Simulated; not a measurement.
# PtS2Cl4, HSE06: a self-consistent calculation at fixed positions

Program: an electronic-structure code (development build), plane waves with its own PAW datasets. The system is an isolated atom, molecule or cluster in a periodic box.

## Input

Lengths are in Å, energies in eV and positions fractional. Keys for the starting density, mixing and convergence are left out.

```yaml
crystal:
  lattice:
    - [13.780278, 0.0, 0.0]
    - [0.0, 13.780278, 0.0]
    - [0.0, 0.0, 13.780278]
  atoms:
    - { symbol: Pt, position: [0.5, 0.5, 0.5] }
    - { symbol: S, position: [0.655528979, 0.5, 0.5] }
    - { symbol: S, position: [0.5, 0.655528979, 0.5] }
    - { symbol: Cl, position: [0.3305477, 0.5, 0.5] }
    - { symbol: Cl, position: [0.5, 0.3305477, 0.5] }
    - { symbol: Cl, position: [0.5, 0.5, 0.6694523] }
    - { symbol: Cl, position: [0.5, 0.5, 0.3305477] }
kpoints:
  mp_grid: { grid: [1, 1, 1], shift: [0, 0, 0] }
magnetization:
  spin_polarized: false
scf:
  occupations: { method: fermi_dirac, width: 0.0174 }
hamiltonian:
  pseudopotentials: { kind: paw }
  xc: hse06
basis:
  ecutwfc: 420
```

## Result

- Free energy: -18646.5099 eV per cell, -2663.7871 eV per atom (its zero depends on the PAW datasets)
- Valence electrons: 58
- k-points at the start of the run: 1
- Spin: not polarised

Electrons near each atom are the smooth valence density's integral over a sphere (radii in Å: Pt 1.40, S 1.32, Cl 1.28). The spheres may overlap, only waves up to 11 Å⁻¹ are summed, and the values aren't ionic charges.

| Atom | Electrons |
|---|---|
| Pt 1 | 17.54 |
| S 2 | 5.07 |
| S 3 | 5.07 |
| Cl 4 | 6.13 |
| Cl 5 | 6.13 |
| Cl 6 | 6.18 |
| Cl 7 | 6.18 |

Long-wave Fourier components of the smooth valence density, as its integral over the cell times exp(-iG·r), in electrons:

| h k l | d, Å | Re | Im |
|---|---|---|---|
| 0 0 1 | 13.780 | -48.9 | 0.00 |
| 0 1 0 | 13.780 | -50.0 | -1.30 |
| 1 0 0 | 13.780 | -50.0 | -1.30 |
| 0 1 1 | 9.744 | 41.5 | 1.30 |
| 0 1 -1 | 9.744 | 41.5 | 1.30 |
| 1 0 1 | 9.744 | 41.5 | 1.30 |
| 1 0 -1 | 9.744 | 41.5 | 1.30 |
| 1 1 0 | 9.744 | 42.6 | 2.63 |
| 1 -1 0 | 9.744 | 42.7 | 0.00 |
| 1 1 1 | 7.956 | -34.6 | -2.61 |
| 1 1 -1 | 7.956 | -34.6 | -2.61 |
| 1 -1 1 | 7.956 | -34.7 | 0.00 |
| 1 -1 -1 | 7.956 | -34.7 | 0.00 |
| 0 0 2 | 6.890 | 31.5 | 0.00 |

This state isn't known to be the ground state.
